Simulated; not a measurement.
# Tl3Se3As, PBE: a self-consistent calculation at fixed positions

Program: an electronic-structure code (development build), plane waves with its own PAW datasets. The cell is strained, with displaced atoms. It was generated, and needn't be a real material.

## Input

Lengths are in Å, energies in eV and positions fractional. Keys for the starting density, mixing and convergence are left out.

```yaml
crystal:
  lattice:
    - [4.832914, 2.733404, 2.361069]
    - [-4.844217, 2.787073, 2.319991]
    - [0.040827, -5.530683, 2.352816]
  atoms:
    - { symbol: Tl, position: [0.218405, 0.171223, 0.579057] }
    - { symbol: Tl, position: [0.553061, 0.209571, 0.20738] }
    - { symbol: Tl, position: [0.19184, 0.576486, 0.193869] }
    - { symbol: Se, position: [0.663907, 0.672365, 0.041242] }
    - { symbol: Se, position: [0.023588, 0.628342, 0.651019] }
    - { symbol: Se, position: [0.656446, 0.024571, 0.633906] }
    - { symbol: As, position: [0.74002, 0.751242, 0.743656] }
kpoints:
  mp_grid: { grid: [4, 4, 4], shift: [0.0, 0.0, 0.0] }
magnetization:
  spin_polarized: false
scf:
  occupations: { method: fermi_dirac }
  lower_state_search: "off"
hamiltonian:
  pseudopotentials: { kind: paw }
  xc: pbe
basis:
  ecutwfc: 420
```

## Result

- Free energy: -55594.8395 eV per cell, -7942.1199 eV per atom (its zero depends on the PAW datasets)
- Energy extrapolated to zero smearing: -55594.8165 eV per cell
- Valence electrons: 102
- k-points at the start of the run: 36
- Spin: not polarised

Electrons near each atom are the smooth valence density's integral over a sphere (radii in Å: Tl 1.40, Se 1.40, As 1.40). The spheres may overlap, only waves up to 11 Å⁻¹ are summed, and the values aren't ionic charges.

| Atom | Electrons |
|---|---|
| Tl 1 | 11.19 |
| Tl 2 | 11.20 |
| Tl 3 | 11.21 |
| Se 4 | 15.23 |
| Se 5 | 15.13 |
| Se 6 | 15.28 |
| As 7 | 14.93 |

Long-wave Fourier components of the smooth valence density, as the integral over the cell of the density times exp(-iG·r), in electrons:

| h k l | d, Å | Re | Im |
|---|---|---|---|
| 1 0 0 | 5.386 | -5.98 | 18.0 |
| 0 0 1 | 5.371 | -7.24 | 16.3 |
| 0 1 0 | 5.369 | -4.00 | 18.9 |
| 1 -1 0 | 4.838 | 2.67 | -1.25 |
| 0 1 -1 | 4.822 | 0.50 | 1.32 |
| 1 0 -1 | 4.776 | 4.68 | -2.33 |
| 1 -1 1 | 3.619 | 10.4 | 9.10 |
| 1 -1 -1 | 3.571 | 13.5 | -6.74 |
| 1 1 -1 | 3.567 | 8.02 | 9.84 |
| 1 0 1 | 3.254 | -24.7 | 18.7 |
| 1 1 0 | 3.234 | -31.9 | 19.3 |
| 0 1 1 | 3.232 | -26.8 | 20.2 |
| 2 -1 0 | 2.890 | -12.2 | 6.48 |
| 1 -2 0 | 2.883 | 4.57 | -3.92 |

This state isn't known to be the ground state.
